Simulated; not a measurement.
# Cs4Sn2As4, r2SCAN: a self-consistent calculation at fixed positions

Program: an electronic-structure code (development build), plane waves with its own PAW datasets. The cell is strained, with displaced atoms. It was generated, and needn't be a real material.

## Input

Lengths are in Å, energies in eV and positions fractional. Keys for the starting density, mixing and convergence are left out.

```yaml
crystal:
  lattice:
    - [0.024565, -0.072229, 6.688636]
    - [7.186605, -3.820152, 3.410376]
    - [7.125274, 3.750468, -3.358592]
  atoms:
    - { symbol: Cs, position: [0.327504, 0.030067, 0.692628] }
    - { symbol: Cs, position: [0.637638, 0.993144, 0.295314] }
    - { symbol: Cs, position: [0.155752, 0.681917, 0.004411] }
    - { symbol: Cs, position: [0.839595, 0.316541, 0.972244] }
    - { symbol: Sn, position: [0.268737, 0.495667, 0.523675] }
    - { symbol: Sn, position: [0.773031, 0.484151, 0.483657] }
    - { symbol: As, position: [0.290798, 0.775829, 0.413676] }
    - { symbol: As, position: [0.671703, 0.222587, 0.566814] }
    - { symbol: As, position: [0.16789, 0.422587, 0.771657] }
    - { symbol: As, position: [0.822165, 0.562202, 0.225398] }
kpoints:
  mp_grid: { grid: [4, 3, 3], shift: [0.5, 0.0, 0.0] }
magnetization:
  spin_polarized: false
scf:
  occupations: { method: fermi_dirac }
  lower_state_search: "off"
hamiltonian:
  pseudopotentials: { kind: paw }
  xc: r2scan
basis:
  ecutwfc: 500
```

## Result

- Free energy: -54283.7301 eV per cell, -5428.3730 eV per atom (its zero depends on the PAW datasets)
- Energy extrapolated to zero smearing: -54283.7299 eV per cell
- Valence electrons: 124
- k-points at the start of the run: 18
- Spin: not polarised

Electrons near each atom are the smooth valence density's integral over a sphere (radii in Å: Cs 1.40, Sn 1.40, As 1.40). The spheres may overlap, only waves up to 11 Å⁻¹ are summed, and the values aren't ionic charges.

| Atom | Electrons |
|---|---|
| Cs 1 | 6.72 |
| Cs 2 | 6.70 |
| Cs 3 | 6.71 |
| Cs 4 | 6.71 |
| Sn 5 | 12.47 |
| Sn 6 | 12.48 |
| As 7 | 14.14 |
| As 8 | 14.14 |
| As 9 | 14.26 |
| As 10 | 14.27 |

Long-wave Fourier components of the smooth valence density, as its integral over the cell times exp(-iG·r), in electrons:

| h k l | d, Å | Re | Im |
|---|---|---|---|
| 0 1 1 | 7.155 | 33.8 | 1.79 |
| 0 1 0 | 6.667 | -36.7 | -3.71 |
| 0 0 1 | 6.615 | -35.4 | -0.09 |
| 1 1 0 | 6.075 | 0.59 | 0.92 |
| 1 0 -1 | 6.042 | -4.44 | -0.02 |
| 1 1 -1 | 5.045 | 0.55 | -0.32 |
| 1 0 0 | 4.938 | 2.82 | -1.38 |
| 1 2 0 | 4.146 | 21.3 | 5.08 |
| 1 0 -2 | 4.100 | -19.4 | -1.17 |
| 1 -1 -1 | 4.066 | 29.9 | -0.60 |
| 1 1 1 | 4.062 | -28.9 | -4.39 |
| 0 2 1 | 4.042 | -19.3 | -2.51 |
| 0 1 2 | 4.007 | -22.2 | -1.23 |
| 1 2 1 | 3.897 | 5.66 | -0.80 |

This state isn't known to be the ground state.
